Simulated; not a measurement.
# Ru, r2SCAN: a self-consistent calculation at fixed positions

Program: an electronic-structure code (development build), plane waves with its own PAW datasets. The cell is a known structure type with other elements put in, at an estimated volume. It was generated, and needn't be a real material.

## Input

Lengths are in Å, energies in eV and positions fractional. Keys for the starting density, mixing and convergence are left out.

```yaml
crystal:
  lattice:
    - [0.0, 1.93816, 1.93816]
    - [1.93816, 0.0, 1.93816]
    - [1.93816, 1.93816, 0.0]
  atoms:
    - { symbol: Ru, position: [0.0, 0.0, 0.0] }
kpoints:
  mp_grid: { grid: [8, 8, 8], shift: [0.0, 0.0, 0.0] }
magnetization:
  spin_polarized: false
scf:
  occupations: { method: fermi_dirac, width: 0.0925 }
  lower_state_search: "off"
hamiltonian:
  pseudopotentials: { kind: paw }
  xc: r2scan
basis:
  ecutwfc: 500
```

## Result

- Free energy: -5890.5616 eV per cell, -5890.5616 eV per atom (its zero depends on the PAW datasets)
- Energy extrapolated to zero smearing: -5890.5475 eV per cell
- Valence electrons: 16
- k-points at the start of the run: 29
- Spin: not polarised

Electrons near each atom are the smooth valence density's integral over a sphere (radii in Å: Ru 1.40). The spheres may overlap, only waves up to 11 Å⁻¹ are summed, and the values aren't ionic charges.

| Atom | Electrons |
|---|---|
| Ru 1 | 15.21 |

Long-wave Fourier components of the smooth valence density, as its integral over the cell times exp(-iG·r), in electrons:

| h k l | d, Å | Re | Im |
|---|---|---|---|
| 0 1 0 | 2.238 | 6.81 | 0.00 |
| 1 0 0 | 2.238 | 6.81 | 0.00 |
| 0 0 1 | 2.238 | 6.81 | 0.00 |
| 1 1 1 | 2.238 | 6.81 | 0.00 |
| 1 1 0 | 1.938 | 5.43 | 0.00 |
| 0 1 1 | 1.938 | 5.43 | 0.00 |
| 1 0 1 | 1.938 | 5.43 | 0.00 |
| 1 -1 0 | 1.371 | 2.37 | 0.00 |
| 0 1 -1 | 1.371 | 2.37 | 0.00 |
| 1 0 -1 | 1.371 | 2.37 | 0.00 |
| 1 2 1 | 1.371 | 2.37 | 0.00 |
| 2 1 1 | 1.371 | 2.37 | 0.00 |
| 1 1 2 | 1.371 | 2.37 | 0.00 |
| 0 2 1 | 1.169 | 1.23 | 0.00 |

This state isn't known to be the ground state.
